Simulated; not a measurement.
# Ce12Al4, a composed functional: a self-consistent calculation at fixed positions

Program: an electronic-structure code (development build), plane waves with its own PAW datasets. The cell is strained, with displaced atoms. It was generated, and needn't be a real material.

## Input

Lengths are in Å, energies in eV and positions fractional. Keys for the starting density, mixing and convergence are left out.

```yaml
crystal:
  lattice:
    - [12.3985221, -0.13326464, 0.29056283]
    - [-0.0570798, 5.24615003, 0.03865066]
    - [0.19641958, 0.04916246, 6.75973957]
  atoms:
    - { symbol: Ce, position: [0.65144345, 0.25595654, 0.48521826] }
    - { symbol: Ce, position: [0.35295069, 0.76023714, 0.51466656] }
    - { symbol: Ce, position: [0.19227221, 0.24085838, 0.03510789] }
    - { symbol: Ce, position: [0.80738454, 0.73633351, 0.9556986] }
    - { symbol: Ce, position: [0.43154968, 0.24382932, 0.79635713] }
    - { symbol: Ce, position: [0.56718343, 0.74477502, 0.21346986] }
    - { symbol: Al, position: [0.15531285, 0.25480692, 0.5014733] }
    - { symbol: Al, position: [0.84194724, 0.75756249, 0.49473997] }
    - { symbol: Ce, position: [0.93996621, 0.24872817, 0.21952038] }
    - { symbol: Ce, position: [0.06197232, 0.75880082, 0.77537052] }
    - { symbol: Al, position: [0.6940379, 0.24844408, 0.94770024] }
    - { symbol: Al, position: [0.31025422, 0.75150566, 0.04798738] }
    - { symbol: Ce, position: [0.40196247, 0.25083051, 0.26091084] }
    - { symbol: Ce, position: [0.59688105, 0.74597109, 0.73195722] }
    - { symbol: Ce, position: [0.93105267, 0.24370479, 0.73530515] }
    - { symbol: Ce, position: [0.07634069, 0.75054611, 0.26682831] }
kpoints:
  mp_grid: { grid: [2, 4, 3], shift: [0.0, 0.5, 0.5] }
magnetization:
  spin_polarized: false
scf:
  occupations: { method: fermi_dirac, width: 0.024 }
  lower_state_search: "off"
hamiltonian:
  pseudopotentials: { kind: paw }
  xc: { exchange: { rpbe: 0.47, b88: 0.53 }, correlation: pbe }
basis:
  ecutwfc: 420
```

## Result

- Free energy: -81282.8236 eV per cell, -5080.1765 eV per atom (its zero depends on the PAW datasets)
- Energy extrapolated to zero smearing: -81282.7597 eV per cell
- Valence electrons: 156
- k-points at the start of the run: 12
- Spin: not polarised

Electrons near each atom are the smooth valence density's integral over a sphere (radii in Å: Ce 1.40, Al 1.40). The spheres may overlap, only waves up to 11 Å⁻¹ are summed, and the values aren't ionic charges.

| Atom | Electrons |
|---|---|
| Ce 1 | 9.45 |
| Ce 2 | 9.46 |
| Ce 3 | 9.53 |
| Ce 4 | 9.52 |
| Ce 5 | 9.49 |
| Ce 6 | 9.48 |
| Al 7 | 1.95 |
| Al 8 | 1.93 |
| Ce 9 | 9.47 |
| Ce 10 | 9.48 |
| Al 11 | 2.03 |
| Al 12 | 2.04 |
| Ce 13 | 9.58 |
| Ce 14 | 9.58 |
| Ce 15 | 9.52 |
| Ce 16 | 9.51 |

Long-wave Fourier components of the smooth valence density, as its integral over the cell times exp(-iG·r), in electrons:

| h k l | d, Å | Re | Im |
|---|---|---|---|
| 1 0 0 | 12.383 | -2.11 | -0.50 |
| 0 0 1 | 6.753 | 4.02 | 0.42 |
| 2 0 0 | 6.191 | 19.2 | -0.37 |
| 1 0 1 | 6.064 | 3.20 | -0.08 |
| 1 0 -1 | 5.801 | 20.2 | -1.08 |
| 0 1 0 | 5.245 | 0.77 | -0.04 |
| 1 -1 0 | 4.868 | 5.44 | -1.50 |
| 1 1 0 | 4.791 | -3.90 | -2.54 |
| 2 0 1 | 4.688 | -6.14 | 0.94 |
| 2 0 -1 | 4.448 | -2.96 | 0.74 |
| 0 1 1 | 4.173 | -4.47 | -0.42 |
| 3 0 0 | 4.128 | 9.01 | -1.10 |
| 0 1 -1 | 4.112 | 3.82 | -1.90 |
| 2 -1 0 | 4.046 | -16.8 | 0.69 |

This state isn't known to be the ground state.
